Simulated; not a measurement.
# Fe2O4Ag2, r2SCAN: a self-consistent calculation at fixed positions

Program: an electronic-structure code (development build), plane waves with its own PAW datasets. The cell matches entry 2105341 of the Crystallography Open Database, at 1.024 times its volume per atom.

## Input

Lengths are in Å, energies in eV and positions fractional. Keys for the starting density, mixing and convergence are left out.

```yaml
crystal:
  lattice:
    - [3.06343696, 0.0, 0.0]
    - [-1.53171848, 2.65301302, 0.0]
    - [0.0, 0.0, 12.49466969]
  atoms:
    - { symbol: Fe, position: [0.0, 0.0, 0.0], spin: 4.0 }
    - { symbol: Fe, position: [0.0, 0.0, 0.5], spin: 4.0 }
    - { symbol: O, position: [0.3333, 0.6667, 0.0833] }
    - { symbol: O, position: [0.6666, 0.3333, 0.5833] }
    - { symbol: O, position: [0.3333, 0.6667, 0.4167] }
    - { symbol: O, position: [0.6667, 0.3334, 0.9167] }
    - { symbol: Ag, position: [0.3333, 0.6667, 0.25] }
    - { symbol: Ag, position: [0.6666, 0.3333, 0.75] }
kpoints:
  mp_grid: { grid: [7, 7, 2], shift: [0.0, 0.0, 0.5] }
magnetization:
  spin_polarized: true
scf:
  occupations: { method: fermi_dirac, width: 0.0478 }
hamiltonian:
  pseudopotentials: { kind: paw }
  xc: r2scan
total_charge: -1
basis:
  ecutwfc: 500
```

## Result

- Free energy: -26440.2319 eV per cell, -3305.0290 eV per atom (its zero depends on the PAW datasets)
- Energy extrapolated to zero smearing: -26440.2164 eV per cell
- Valence electrons: 95
- k-points at the start of the run: 49
- Spin: collinear
- Total spin moment of the cell: about 9.0 μB

Electrons near each atom are the smooth valence density's integral over a sphere (radii in Å: Fe 1.40, O 0.95, Ag 1.40). The spheres may overlap, only waves up to 11 Å⁻¹ are summed, and the values aren't ionic charges. The spin moments are the program's own, from other spheres that don't overlap.

| Atom | Electrons | Spin moment, μB |
|---|---|---|
| Fe 1 | 15.77 | 3.71 |
| Fe 2 | 15.77 | 3.71 |
| O 3 | 5.77 | 0.25 |
| O 4 | 5.77 | 0.25 |
| O 5 | 5.77 | 0.25 |
| O 6 | 5.77 | 0.25 |
| Ag 7 | 18.22 | 0.01 |
| Ag 8 | 18.22 | 0.01 |

Long-wave Fourier components of the smooth valence density, as its integral over the cell times exp(-iG·r), in electrons:

| h k l | d, Å | Re | Im |
|---|---|---|---|
| 0 0 2 | 6.247 | 6.13 | 0.00 |
| 0 0 4 | 3.124 | 39.7 | 0.00 |
| 1 0 0 | 2.653 | 1.28 | 0.00 |
| 1 -1 0 | 2.653 | 1.29 | -0.01 |
| 0 1 0 | 2.653 | 1.28 | 0.00 |
| 1 0 1 | 2.595 | -26.4 | -0.01 |
| 1 0 -1 | 2.595 | 26.4 | 0.01 |
| 1 -1 1 | 2.595 | 26.4 | 0.01 |
| 1 -1 -1 | 2.595 | -26.4 | -0.01 |
| 0 1 1 | 2.595 | 26.5 | 0.00 |
| 0 1 -1 | 2.595 | -26.4 | 0.00 |
| 1 0 2 | 2.442 | 26.6 | 0.00 |
| 1 0 -2 | 2.442 | 26.6 | 0.00 |
| 1 -1 2 | 2.442 | 26.6 | 0.00 |

This state isn't known to be the ground state.
